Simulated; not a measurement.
# YCl6LiCs2, PBE: a self-consistent calculation at fixed positions

Program: an electronic-structure code (development build), plane waves with its own PAW datasets. The cell is strained, with displaced atoms. It was generated, and needn't be a real material.

## Input

Lengths are in Å, energies in eV and positions fractional. Keys for the starting density, mixing and convergence are left out.

```yaml
crystal:
  lattice:
    - [-0.008689, 5.258101, 5.261258]
    - [5.270077, 0.000133, 5.252437]
    - [5.273912, 5.253114, -0.003701]
  atoms:
    - { symbol: "Y", position: [0.02866, 0.930458, 0.016743] }
    - { symbol: Cl, position: [0.725762, 0.277589, 0.246713] }
    - { symbol: Cl, position: [0.247021, 0.7321, 0.237233] }
    - { symbol: Cl, position: [0.244353, 0.766466, 0.725896] }
    - { symbol: Cl, position: [0.728712, 0.226341, 0.781085] }
    - { symbol: Cl, position: [0.229435, 0.234624, 0.728824] }
    - { symbol: Cl, position: [0.751801, 0.718291, 0.239701] }
    - { symbol: Li, position: [0.529672, 0.447075, 0.518262] }
    - { symbol: Cs, position: [0.224871, 0.247082, 0.211293] }
    - { symbol: Cs, position: [0.74272, 0.781596, 0.757566] }
kpoints:
  mp_grid: { grid: [3, 3, 3], shift: [0.0, 0.5, 0.5] }
magnetization:
  spin_polarized: false
scf:
  occupations: { method: fermi_dirac }
  lower_state_search: "off"
hamiltonian:
  pseudopotentials: { kind: paw }
  xc: pbe
basis:
  ecutwfc: 420
```

## Result

- Free energy: -21892.3062 eV per cell, -2189.2306 eV per atom (its zero depends on the PAW datasets)
- Energy extrapolated to zero smearing: -21892.3062 eV per cell
- Valence electrons: 74
- k-points at the start of the run: 14
- Spin: not polarised

Electrons near each atom are the smooth valence density's integral over a sphere (radii in Å: Y 1.40, Cl 1.28, Li 1.40, Cs 1.40). The spheres may overlap, only waves up to 11 Å⁻¹ are summed, and the values aren't ionic charges.

| Atom | Electrons |
|---|---|
| Y 1 | 8.99 |
| Cl 2 | 6.22 |
| Cl 3 | 6.33 |
| Cl 4 | 6.28 |
| Cl 5 | 6.24 |
| Cl 6 | 6.23 |
| Cl 7 | 6.26 |
| Li 8 | 2.60 |
| Cs 9 | 6.69 |
| Cs 10 | 6.69 |

Long-wave Fourier components of the smooth valence density, as its integral over the cell times exp(-iG·r), in electrons:

| h k l | d, Å | Re | Im |
|---|---|---|---|
| 1 0 0 | 6.086 | 6.31 | -0.94 |
| 0 0 1 | 6.079 | 8.57 | -0.57 |
| 1 1 1 | 6.073 | 2.98 | 1.06 |
| 0 1 0 | 6.073 | 6.16 | 2.50 |
| 0 1 1 | 5.276 | 9.22 | 7.34 |
| 1 1 0 | 5.259 | 9.55 | 1.73 |
| 1 0 1 | 5.255 | 9.48 | -1.72 |
| 1 0 -1 | 3.729 | 7.58 | 0.82 |
| 1 -1 0 | 3.725 | 6.36 | -5.65 |
| 1 1 2 | 3.722 | 6.33 | 3.32 |
| 1 2 1 | 3.720 | 6.45 | 3.92 |
| 2 1 1 | 3.719 | 7.84 | -2.93 |
| 0 1 -1 | 3.716 | 6.61 | -1.49 |
| 1 -1 -1 | 3.183 | 5.04 | -1.88 |

This state isn't known to be the ground state.
